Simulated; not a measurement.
# As2Tb6Na2, PBE: a self-consistent calculation at fixed positions

Program: an electronic-structure code (development build), plane waves with its own PAW datasets. The cell is a known structure type with other elements put in, at an estimated volume. It was generated, and needn't be a real material.

## Input

Lengths are in Å, energies in eV and positions fractional. Keys for the starting density, mixing and convergence are left out.

```yaml
crystal:
  lattice:
    - [3.27784832, 5.67739258, 0.0]
    - [-3.27784832, 5.67739258, 0.0]
    - [0.0, -3.78492805, 6.27599168]
  atoms:
    - { symbol: As, position: [0.3428, 0.3428, 0.0284] }
    - { symbol: As, position: [0.6572, 0.6572, 0.9716] }
    - { symbol: Tb, position: [0.5368, 0.943, 0.7767] }
    - { symbol: Tb, position: [0.2969, 0.5368, 0.7767] }
    - { symbol: Tb, position: [0.943, 0.2969, 0.7767] }
    - { symbol: Tb, position: [0.4632, 0.057, 0.2233] }
    - { symbol: Tb, position: [0.7031, 0.4632, 0.2233] }
    - { symbol: Tb, position: [0.057, 0.7031, 0.2233] }
    - { symbol: Na, position: [0.1446, 0.1446, 0.4338] }
    - { symbol: Na, position: [0.8554, 0.8554, 0.5662] }
kpoints:
  mp_grid: { grid: [4, 4, 3], shift: [0.5, 0.5, 0.0] }
magnetization:
  spin_polarized: true
scf:
  occupations: { method: fermi_dirac }
hamiltonian:
  pseudopotentials: { kind: paw }
  xc: pbe
basis:
  ecutwfc: 420
```

## Result

- Free energy: -72341.7134 eV per cell, -7234.1713 eV per atom (its zero depends on the PAW datasets)
- Energy extrapolated to zero smearing: -72341.1052 eV per cell
- Valence electrons: 162
- k-points at the start of the run: 24
- Spin: collinear
- Total spin moment of the cell: about 39.3 μB

Electrons near each atom are the smooth valence density's integral over a sphere (radii in Å: As 1.40, Tb 1.40, Na 1.40). The spheres may overlap, only waves up to 11 Å⁻¹ are summed, and the values aren't ionic charges. The spin moments are the program's own, from other spheres that don't overlap.

| Atom | Electrons | Spin moment, μB |
|---|---|---|
| As 1 | 15.13 | 0.00 |
| As 2 | 15.13 | 0.00 |
| Tb 3 | 17.08 | 5.93 |
| Tb 4 | 17.08 | 5.93 |
| Tb 5 | 17.08 | 5.93 |
| Tb 6 | 17.08 | 5.93 |
| Tb 7 | 17.08 | 5.93 |
| Tb 8 | 17.08 | 5.93 |
| Na 9 | 8.66 | 0.09 |
| Na 10 | 8.66 | 0.09 |

Long-wave Fourier components of the smooth valence density, as its integral over the cell times exp(-iG·r), in electrons:

| h k l | d, Å | Re | Im |
|---|---|---|---|
| 0 0 1 | 6.276 | 28.5 | 0.00 |
| 0 1 0 | 5.436 | -15.1 | 0.00 |
| 1 0 0 | 5.436 | -15.1 | 0.00 |
| 1 1 -1 | 5.436 | -15.1 | 0.00 |
| 0 1 -1 | 4.862 | -26.9 | 0.00 |
| 1 0 -1 | 4.862 | -26.9 | 0.00 |
| 1 1 0 | 4.862 | -26.9 | 0.00 |
| 0 1 1 | 3.624 | -19.8 | 0.00 |
| 1 0 1 | 3.624 | -19.8 | 0.00 |
| 1 1 -2 | 3.624 | -19.8 | 0.00 |
| 1 -1 0 | 3.278 | 1.38 | 0.00 |
| 1 2 -1 | 3.278 | 1.38 | 0.00 |
| 2 1 -1 | 3.278 | 1.38 | 0.00 |
| 0 1 -2 | 3.138 | -2.53 | 0.00 |

This state isn't known to be the ground state. An open f shell has many self-consistent states, and a run often ends in a higher one.
